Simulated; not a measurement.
# Ti10Rh2Br4, LDA: a self-consistent calculation at fixed positions

Program: an electronic-structure code (development build), plane waves with its own PAW datasets. The cell is a known structure type with other elements put in, at an estimated volume. It was generated, and needn't be a real material.

## Input

Lengths are in Å, energies in eV and positions fractional. Keys for the starting density, mixing and convergence are left out.

```yaml
crystal:
  lattice:
    - [0.0, 0.0, 5.464784]
    - [5.391769, -5.391769, 2.732392]
    - [5.391769, 5.391769, -2.732392]
  atoms:
    - { symbol: Ti, position: [0.2105, 0.8587, 0.2797] }
    - { symbol: Ti, position: [0.0692, 0.7203, 0.8587] }
    - { symbol: Ti, position: [0.7895, 0.1413, 0.7203] }
    - { symbol: Ti, position: [0.9308, 0.2797, 0.1413] }
    - { symbol: Ti, position: [0.2895, 0.2797, 0.8587] }
    - { symbol: Ti, position: [0.4308, 0.8587, 0.7203] }
    - { symbol: Ti, position: [0.7105, 0.7203, 0.1413] }
    - { symbol: Ti, position: [0.5692, 0.1413, 0.2797] }
    - { symbol: Ti, position: [0.75, 0.5, 0.5] }
    - { symbol: Ti, position: [0.25, 0.5, 0.5] }
    - { symbol: Rh, position: [0.25, 0.0, 0.0] }
    - { symbol: Rh, position: [0.75, 0.0, 0.0] }
    - { symbol: Br, position: [0.6635, 0.5, 0.827] }
    - { symbol: Br, position: [0.1635, 0.173, 0.5] }
    - { symbol: Br, position: [0.3365, 0.5, 0.173] }
    - { symbol: Br, position: [0.8365, 0.827, 0.5] }
kpoints:
  mp_grid: { grid: [4, 3, 3], shift: [0.5, 0.0, 0.0] }
magnetization:
  spin_polarized: false
scf:
  occupations: { method: fermi_dirac }
  lower_state_search: "off"
hamiltonian:
  pseudopotentials: { kind: paw }
  xc: lda
basis:
  ecutwfc: 420
```

## Result

- Free energy: -47835.3179 eV per cell, -2989.7074 eV per atom (its zero depends on the PAW datasets)
- Energy extrapolated to zero smearing: -47834.8823 eV per cell
- Valence electrons: 182
- k-points at the start of the run: 12
- Spin: not polarised

Electrons near each atom are the smooth valence density's integral over a sphere (radii in Å: Ti 1.40, Rh 1.40, Br 1.40). The spheres may overlap, only waves up to 11 Å⁻¹ are summed, and the values aren't ionic charges.

| Atom | Electrons |
|---|---|
| Ti 1 | 10.67 |
| Ti 2 | 10.67 |
| Ti 3 | 10.67 |
| Ti 4 | 10.67 |
| Ti 5 | 10.67 |
| Ti 6 | 10.67 |
| Ti 7 | 10.67 |
| Ti 8 | 10.67 |
| Ti 9 | 10.77 |
| Ti 10 | 10.77 |
| Rh 11 | 16.34 |
| Rh 12 | 16.34 |
| Br 13 | 6.11 |
| Br 14 | 6.11 |
| Br 15 | 6.11 |
| Br 16 | 6.11 |

Long-wave Fourier components of the smooth valence density, as its integral over the cell times exp(-iG·r), in electrons:

| h k l | d, Å | Re | Im |
|---|---|---|---|
| 0 0 1 | 7.625 | 22.7 | 0.00 |
| 0 1 0 | 7.625 | 22.7 | 0.00 |
| 0 1 1 | 5.392 | 30.6 | 0.00 |
| 0 1 -1 | 5.392 | 30.6 | 0.00 |
| 0 0 2 | 3.813 | 6.95 | 0.00 |
| 0 2 0 | 3.813 | 6.95 | 0.00 |
| 1 0 1 | 3.616 | 6.84 | 0.00 |
| 1 0 -2 | 3.616 | -6.84 | 0.00 |
| 1 1 1 | 3.616 | -6.84 | 0.00 |
| 1 1 -2 | 3.616 | 6.84 | 0.00 |
| 1 2 0 | 3.616 | 6.84 | 0.00 |
| 1 2 -1 | 3.616 | -6.84 | 0.00 |
| 1 -1 0 | 3.616 | -6.84 | 0.00 |
| 1 -1 -1 | 3.616 | 6.84 | 0.00 |

This state isn't known to be the ground state.
